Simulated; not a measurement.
# Na2Ge2Au2, a composed functional: a self-consistent calculation at fixed positions

Program: an electronic-structure code (development build), plane waves with its own PAW datasets. The cell is strained, with displaced atoms. It was generated, and needn't be a real material.

## Input

Lengths are in Å, energies in eV and positions fractional. Keys for the starting density, mixing and convergence are left out.

```yaml
crystal:
  lattice:
    - [-2.141484, 3.620935, 3.756956]
    - [4.412941, -0.030607, 0.105732]
    - [2.091387, 3.560781, -3.728559]
  atoms:
    - { symbol: Na, position: [0.603158, 0.598474, 0.384574] }
    - { symbol: Na, position: [0.216668, 0.690957, 0.794156] }
    - { symbol: Ge, position: [0.630907, 0.384619, 0.980104] }
    - { symbol: Ge, position: [0.025399, 0.362929, 0.333524] }
    - { symbol: Au, position: [0.207401, 0.999111, 0.223473] }
    - { symbol: Au, position: [0.806575, 0.99343, 0.798637] }
kpoints:
  mp_grid: { grid: [4, 5, 4], shift: [0.0, 0.0, 0.0] }
magnetization:
  spin_polarized: false
scf:
  occupations: { method: tetrahedron }
  lower_state_search: "off"
hamiltonian:
  pseudopotentials: { kind: paw }
  xc: { exchange: pbe, correlation: none }
basis:
  ecutwfc: 420
```

## Result

- Free energy: -37491.6438 eV per cell, -6248.6073 eV per atom (its zero depends on the PAW datasets)
- Valence electrons: 84
- k-points at the start of the run: 42
- Spin: not polarised

Electrons near each atom are the smooth valence density's integral over a sphere (radii in Å: Na 1.40, Ge 1.40, Au 1.40). The spheres may overlap, only waves up to 11 Å⁻¹ are summed, and the values aren't ionic charges.

| Atom | Electrons |
|---|---|
| Na 1 | 8.37 |
| Na 2 | 8.36 |
| Ge 3 | 13.03 |
| Ge 4 | 13.03 |
| Au 5 | 17.99 |
| Au 6 | 17.91 |

Long-wave Fourier components of the smooth valence density, as its integral over the cell times exp(-iG·r), in electrons:

| h k l | d, Å | Re | Im |
|---|---|---|---|
| 1 0 0 | 5.236 | 8.89 | 3.59 |
| 0 0 1 | 5.193 | 9.65 | -7.12 |
| 0 1 0 | 3.893 | 4.25 | -3.93 |
| 1 0 -1 | 3.792 | 12.5 | 9.20 |
| 1 -1 0 | 3.781 | 3.57 | -1.25 |
| 1 -1 -1 | 3.735 | 15.1 | -8.11 |
| 0 1 1 | 3.734 | -4.79 | 1.91 |
| 1 0 1 | 3.591 | -23.5 | 1.26 |
| 0 1 -1 | 2.728 | 13.3 | -8.72 |
| 1 1 0 | 2.722 | 15.5 | -9.45 |
| 1 -1 1 | 2.650 | -14.5 | -15.9 |
| 2 -1 -1 | 2.630 | 16.7 | -6.20 |
| 1 1 1 | 2.629 | -17.5 | 19.7 |
| 2 0 0 | 2.618 | -12.8 | -18.8 |

This state isn't known to be the ground state.
